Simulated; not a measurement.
# Ho2Ga4, a composed functional: a self-consistent calculation at fixed positions

Program: an electronic-structure code (development build), plane waves with its own PAW datasets. The cell is strained, with displaced atoms. It was generated, and needn't be a real material.

## Input

Lengths are in Å, energies in eV and positions fractional. Keys for the starting density, mixing and convergence are left out.

```yaml
crystal:
  lattice:
    - [4.342884, 0.117425, 0.02673]
    - [-2.069748, 3.497364, 0.109663]
    - [0.05146, 0.273488, 8.305635]
  atoms:
    - { symbol: Ho, position: [0.045985, 0.039439, 0.981799] }
    - { symbol: Ho, position: [0.034511, 0.032607, 0.485532] }
    - { symbol: Ga, position: [0.307576, 0.664488, 0.218138] }
    - { symbol: Ga, position: [0.3527, 0.733285, 0.722181] }
    - { symbol: Ga, position: [0.680663, 0.335824, 0.28465] }
    - { symbol: Ga, position: [0.655258, 0.419505, 0.785135] }
kpoints:
  mp_grid: { grid: [5, 5, 2], shift: [0.0, 0.0, 0.5] }
magnetization:
  spin_polarized: false
scf:
  occupations: { method: fermi_dirac }
  lower_state_search: "off"
hamiltonian:
  pseudopotentials: { kind: paw }
  xc:
    exchange: { pbe: { weight: 1.0, kappa: 0.596, mu: 0.2493 } }
    correlation: { pbe: { weight: 1.0, beta: 0.0633 } }
basis:
  ecutwfc: 420
```

## Result

- Free energy: -37866.4664 eV per cell, -6311.0777 eV per atom (its zero depends on the PAW datasets)
- Energy extrapolated to zero smearing: -37865.7704 eV per cell
- Valence electrons: 94
- k-points at the start of the run: 25
- Spin: not polarised

Electrons near each atom are the smooth valence density's integral over a sphere (radii in Å: Ho 1.40, Ga 1.40). The spheres may overlap, only waves up to 11 Å⁻¹ are summed, and the values aren't ionic charges.

| Atom | Electrons |
|---|---|
| Ho 1 | 18.97 |
| Ho 2 | 18.96 |
| Ga 3 | 12.23 |
| Ga 4 | 12.26 |
| Ga 5 | 12.23 |
| Ga 6 | 12.31 |

Long-wave Fourier components of the smooth valence density, as its integral over the cell times exp(-iG·r), in electrons:

| h k l | d, Å | Re | Im |
|---|---|---|---|
| 0 0 1 | 8.291 | 0.30 | 0.51 |
| 0 0 2 | 4.146 | -6.92 | 7.91 |
| 1 0 0 | 3.795 | 10.3 | -7.82 |
| 1 -1 0 | 3.613 | 12.0 | -4.43 |
| 0 1 0 | 3.546 | 9.38 | -1.67 |
| 1 0 1 | 3.509 | -0.60 | -5.10 |
| 1 0 -1 | 3.394 | 0.05 | 1.79 |
| 1 -1 -1 | 3.344 | -1.22 | -5.87 |
| 0 1 1 | 3.342 | -6.52 | 0.92 |
| 1 -1 1 | 3.281 | 3.92 | 4.93 |
| 0 1 -1 | 3.184 | 2.89 | -0.59 |
| 1 0 2 | 2.863 | 29.7 | -1.52 |
| 0 1 2 | 2.788 | 52.6 | -8.10 |
| 0 0 3 | 2.764 | -0.88 | 0.55 |

This state isn't known to be the ground state.
